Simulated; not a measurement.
# O6Cu2Sn2, PBE: a self-consistent calculation at fixed positions

Program: an electronic-structure code (development build), plane waves with its own PAW datasets. The cell is a known structure type with other elements put in, then strained and with its atoms displaced. It was generated, and needn't be a real material.

## Input

Lengths are in Å, energies in eV and positions fractional. Keys for the starting density, mixing and convergence are left out.

```yaml
crystal:
  lattice:
    - [4.909095, -0.0344, -0.009696]
    - [-0.0575, 8.335411, -0.017479]
    - [-0.005983, -0.006452, 2.991781]
  atoms:
    - { symbol: O, position: [0.278575, 0.063916, 0.528306] }
    - { symbol: O, position: [0.731816, 0.92351, 0.478471] }
    - { symbol: O, position: [0.262007, 0.42877, 0.500719] }
    - { symbol: O, position: [0.728373, 0.574467, 0.492453] }
    - { symbol: Cu, position: [0.488799, 0.005903, 0.950506] }
    - { symbol: Cu, position: [0.497987, 0.495061, 0.021614] }
    - { symbol: Sn, position: [0.038325, 0.242487, 0.512906] }
    - { symbol: Sn, position: [0.946578, 0.749286, 0.510361] }
    - { symbol: O, position: [0.835797, 0.25177, 0.99637] }
    - { symbol: O, position: [0.157838, 0.752946, 0.976386] }
kpoints:
  mp_grid: { grid: [4, 2, 6], shift: [0.5, 0.0, 0.0] }
magnetization:
  spin_polarized: false
scf:
  occupations: { method: fermi_dirac }
  lower_state_search: "off"
hamiltonian:
  pseudopotentials: { kind: paw }
  xc: pbe
basis:
  ecutwfc: 420
```

## Result

- Free energy: -28694.1867 eV per cell, -2869.4187 eV per atom (its zero depends on the PAW datasets)
- Energy extrapolated to zero smearing: -28694.0982 eV per cell
- Valence electrons: 102
- k-points at the start of the run: 24
- Spin: not polarised

Electrons near each atom are the smooth valence density's integral over a sphere (radii in Å: O 0.95, Cu 1.40, Sn 1.40). The spheres may overlap, only waves up to 11 Å⁻¹ are summed, and the values aren't ionic charges.

| Atom | Electrons |
|---|---|
| O 1 | 5.82 |
| O 2 | 5.78 |
| O 3 | 5.73 |
| O 4 | 5.81 |
| Cu 5 | 19.24 |
| Cu 6 | 18.89 |
| Sn 7 | 13.73 |
| Sn 8 | 14.10 |
| O 9 | 5.95 |
| O 10 | 5.94 |

Long-wave Fourier components of the smooth valence density, as its integral over the cell times exp(-iG·r), in electrons:

| h k l | d, Å | Re | Im |
|---|---|---|---|
| 0 1 0 | 8.335 | 0.65 | -0.66 |
| 1 0 0 | 4.909 | -9.86 | -0.28 |
| 1 -1 0 | 4.256 | 5.99 | -2.22 |
| 1 1 0 | 4.204 | -5.79 | -0.25 |
| 0 2 0 | 4.167 | 14.9 | -0.50 |
| 1 -2 0 | 3.199 | -52.2 | -2.66 |
| 1 2 0 | 3.155 | -51.7 | -2.85 |
| 0 0 1 | 2.992 | 3.18 | 4.41 |
| 0 1 -1 | 2.820 | -1.17 | -8.01 |
| 0 1 1 | 2.812 | -0.46 | 5.19 |
| 0 3 0 | 2.778 | -0.70 | -2.60 |
| 1 0 -1 | 2.559 | -35.3 | -0.69 |
| 1 0 1 | 2.550 | -31.0 | -2.60 |
| 2 0 0 | 2.454 | 19.2 | 3.14 |

This state isn't known to be the ground state.
